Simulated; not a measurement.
# F6Cr2K2, a composed functional: a self-consistent calculation at fixed positions

Program: an electronic-structure code (development build), plane waves with its own PAW datasets. The cell is strained, with displaced atoms. It was generated, and needn't be a real material.

## Input

Lengths are in Å, energies in eV and positions fractional. Keys for the starting density, mixing and convergence are left out.

```yaml
crystal:
  lattice:
    - [-3.01276, 3.004877, 4.008671]
    - [3.060181, -3.022007, 4.057374]
    - [2.95319, 2.962437, -4.021596]
  atoms:
    - { symbol: F, position: [0.751219, 0.24765, 0.493987] }
    - { symbol: F, position: [0.2667, 0.768619, 0.525114] }
    - { symbol: Cr, position: [0.51624, 0.000938, 0.515189] }
    - { symbol: Cr, position: [0.014411, 0.500871, 0.503092] }
    - { symbol: K, position: [0.228911, 0.265437, 0.994287] }
    - { symbol: K, position: [0.755835, 0.743086, 0.007252] }
    - { symbol: F, position: [0.724073, 0.229807, 0.954129] }
    - { symbol: F, position: [0.222235, 0.285069, 0.495051] }
    - { symbol: F, position: [0.263567, 0.759099, 0.03164] }
    - { symbol: F, position: [0.757931, 0.724539, 0.487132] }
kpoints:
  mp_grid: { grid: [4, 4, 4], shift: [0.0, 0.0, 0.5] }
magnetization:
  spin_polarized: false
scf:
  occupations: { method: fermi_dirac }
  lower_state_search: "off"
hamiltonian:
  pseudopotentials: { kind: paw }
  xc:
    exchange: { pbe: { weight: 1.0, kappa: 0.694, mu: 0.2549 } }
    correlation: lyp
basis:
  ecutwfc: 420
```

## Result

- Free energy: -14743.9011 eV per cell, -1474.3901 eV per atom (its zero depends on the PAW datasets)
- Energy extrapolated to zero smearing: -14743.6608 eV per cell
- Valence electrons: 88
- k-points at the start of the run: 32
- Spin: not polarised

Electrons near each atom are the smooth valence density's integral over a sphere (radii in Å: F 0.96, Cr 1.40, K 1.40). The spheres may overlap, only waves up to 11 Å⁻¹ are summed, and the values aren't ionic charges.

| Atom | Electrons |
|---|---|
| F 1 | 6.72 |
| F 2 | 6.73 |
| Cr 3 | 13.67 |
| Cr 4 | 13.70 |
| K 5 | 7.82 |
| K 6 | 7.81 |
| F 7 | 6.74 |
| F 8 | 6.75 |
| F 9 | 6.70 |
| F 10 | 6.70 |

Long-wave Fourier components of the smooth valence density, as its integral over the cell times exp(-iG·r), in electrons:

| h k l | d, Å | Re | Im |
|---|---|---|---|
| 0 1 0 | 4.848 | -1.37 | 0.13 |
| 0 1 -1 | 4.806 | -0.89 | -1.00 |
| 1 0 -1 | 4.793 | -0.23 | 0.69 |
| 1 0 0 | 4.787 | 0.39 | 0.26 |
| 1 -1 0 | 4.278 | -22.6 | 4.10 |
| 0 0 1 | 4.194 | -22.0 | 1.78 |
| 1 1 -1 | 4.033 | 21.6 | -0.65 |
| 1 -1 -1 | 3.006 | 18.5 | 0.82 |
| 1 -1 1 | 2.983 | 18.1 | -4.88 |
| 0 2 -1 | 2.951 | -18.1 | -2.32 |
| 2 0 -1 | 2.918 | -17.4 | 1.31 |
| 1 1 0 | 2.914 | -17.7 | 0.95 |
| 1 1 -2 | 2.899 | -17.6 | 0.30 |
| 1 -2 0 | 2.575 | -8.07 | -0.70 |

This state isn't known to be the ground state.
